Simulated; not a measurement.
# Co2TaGa, a composed functional: a self-consistent calculation at fixed positions

Program: an electronic-structure code (development build), plane waves with its own PAW datasets. The cell is strained, with displaced atoms. It was generated, and needn't be a real material.

## Input

Lengths are in Å, energies in eV and positions fractional. Keys for the starting density, mixing and convergence are left out.

```yaml
crystal:
  lattice:
    - [-0.026242, 2.961912, 2.949977]
    - [2.894934, -0.040732, 2.964468]
    - [2.895703, 2.977172, -0.041502]
  atoms:
    - { symbol: Co, position: [0.280386, 0.227922, 0.273207], spin: 3.0 }
    - { symbol: Co, position: [0.701684, 0.769142, 0.780513], spin: 3.0 }
    - { symbol: Ta, position: [0.526224, 0.555888, 0.468642] }
    - { symbol: Ga, position: [0.004367, 0.035827, 0.963309] }
kpoints:
  mp_grid: { grid: [5, 5, 5], shift: [0, 0, 0] }
magnetization:
  spin_polarized: true
scf:
  occupations: { method: fermi_dirac }
hamiltonian:
  pseudopotentials: { kind: paw }
  xc:
    exchange: pbe
    correlation: pbe
    exx: { coeff: 0.14, omega: 0.112 }
basis:
  ecutwfc: 420
```

## Result

- Free energy: -23966.4008 eV per cell, -5991.6002 eV per atom (its zero depends on the PAW datasets)
- Energy extrapolated to zero smearing: -23966.3941 eV per cell
- Valence electrons: 60
- k-points at the start of the run: 63
- Spin: collinear
- Total spin moment of the cell: about 2.0 μB

Electrons near each atom are the smooth valence density's integral over a sphere (radii in Å: Co 1.39, Ta 1.40, Ga 1.40). The spheres may overlap, only waves up to 11 Å⁻¹ are summed, and the values aren't ionic charges. The spin moments are the program's own, from other spheres that don't overlap.

| Atom | Electrons | Spin moment, μB |
|---|---|---|
| Co 1 | 17.23 | 1.18 |
| Co 2 | 17.23 | 1.17 |
| Ta 3 | 11.46 | -0.10 |
| Ga 4 | 12.58 | 0.00 |

Long-wave Fourier components of the smooth valence density, as the integral over the cell of the density times exp(-iG·r), in electrons:

| h k l | d, Å | Re | Im |
|---|---|---|---|
| 0 0 1 | 3.437 | 2.70 | 0.63 |
| 0 1 0 | 3.436 | 5.93 | 0.49 |
| 1 0 0 | 3.415 | -4.29 | 0.61 |
| 1 1 1 | 3.374 | 5.17 | 1.87 |
| 1 0 1 | 2.989 | -9.06 | 4.84 |
| 1 1 0 | 2.978 | -10.6 | -7.20 |
| 0 1 1 | 2.908 | -9.13 | 3.00 |
| 0 1 -1 | 2.130 | 29.5 | -1.62 |
| 1 -1 0 | 2.094 | 29.1 | 2.96 |
| 1 0 -1 | 2.090 | 29.0 | 1.14 |
| 2 1 1 | 2.090 | 29.1 | -2.95 |
| 1 1 2 | 2.075 | 29.5 | -4.25 |
| 1 2 1 | 2.071 | 29.3 | -5.80 |
| 1 -1 1 | 1.810 | -2.73 | 2.40 |

This state isn't known to be the ground state.
